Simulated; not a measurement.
# Ag4Pd2, PBE +U: a self-consistent calculation at fixed positions

Program: an electronic-structure code (development build), plane waves with its own PAW datasets. The cell is a known structure type with other elements put in, at an estimated volume. It was generated, and needn't be a real material.

## Input

Lengths are in Å, energies in eV and positions fractional. Keys for the starting density, mixing and convergence are left out.

```yaml
crystal:
  lattice:
    - [0.0, 3.754705, 3.754705]
    - [3.754705, 0.0, 3.754705]
    - [3.754705, 3.754705, 0.0]
  atoms:
    - { symbol: Ag, position: [0.625, 0.625, 0.625] }
    - { symbol: Ag, position: [0.125, 0.625, 0.625] }
    - { symbol: Ag, position: [0.625, 0.625, 0.125] }
    - { symbol: Ag, position: [0.625, 0.125, 0.625] }
    - { symbol: Pd, position: [0.0, 0.0, 0.0] }
    - { symbol: Pd, position: [0.25, 0.25, 0.25] }
kpoints:
  mp_grid: { grid: [4, 4, 4], shift: [0.0, 0.0, 0.0] }
magnetization:
  spin_polarized: false
scf:
  occupations: { method: fermi_dirac, width: 0.072 }
  lower_state_search: "off"
hamiltonian:
  pseudopotentials: { kind: paw }
  xc: pbe
  hubbard:
    projectors: all-electron-ortho-atomic
    sites: [{ species: Ag, l: d, u_eff: 2.81 }]
basis:
  ecutwfc: 420
```

## Result

- Free energy: -44306.2313 eV per cell, -7384.3719 eV per atom (its zero depends on the PAW datasets)
- Energy extrapolated to zero smearing: -44306.2137 eV per cell
- Valence electrons: 112
- k-points at the start of the run: 8
- Spin: not polarised

Electrons near each atom are the smooth valence density's integral over a sphere (radii in Å: Ag 1.40, Pd 1.40). The spheres may overlap, only waves up to 11 Å⁻¹ are summed, and the values aren't ionic charges.

| Atom | Electrons |
|---|---|
| Ag 1 | 18.22 |
| Ag 2 | 18.22 |
| Ag 3 | 18.22 |
| Ag 4 | 18.22 |
| Pd 5 | 16.98 |
| Pd 6 | 16.98 |

Eigenvalues of the Hubbard occupation matrices (for one spin):

- Ag 1 4d: 0.99 0.99 0.99 0.99 0.99
- Ag 2 4d: 0.99 0.99 0.99 0.99 0.99
- Ag 3 4d: 0.99 0.99 0.99 0.99 0.99
- Ag 4 4d: 0.99 0.99 0.99 0.99 0.99

Long-wave Fourier components of the smooth valence density, as its integral over the cell times exp(-iG·r), in electrons:

| h k l | d, Å | Re | Im |
|---|---|---|---|
| 0 0 1 | 4.336 | -7.32 | 7.32 |
| 0 1 0 | 4.336 | -7.32 | 7.32 |
| 1 0 0 | 4.336 | -7.32 | 7.32 |
| 1 1 1 | 4.336 | -7.32 | -7.32 |
| 1 2 1 | 2.655 | 20.9 | 0.00 |
| 2 1 1 | 2.655 | 20.9 | 0.00 |
| 0 1 -1 | 2.655 | 20.9 | 0.00 |
| 1 0 -1 | 2.655 | 20.9 | 0.00 |
| 1 1 2 | 2.655 | 20.9 | 0.00 |
| 1 -1 0 | 2.655 | 20.9 | 0.00 |
| 0 1 2 | 2.264 | 22.6 | 22.6 |
| 0 2 1 | 2.264 | 22.6 | 22.6 |
| 1 0 2 | 2.264 | 22.6 | 22.6 |
| 1 2 2 | 2.264 | 22.6 | -22.6 |

This state isn't known to be the ground state.
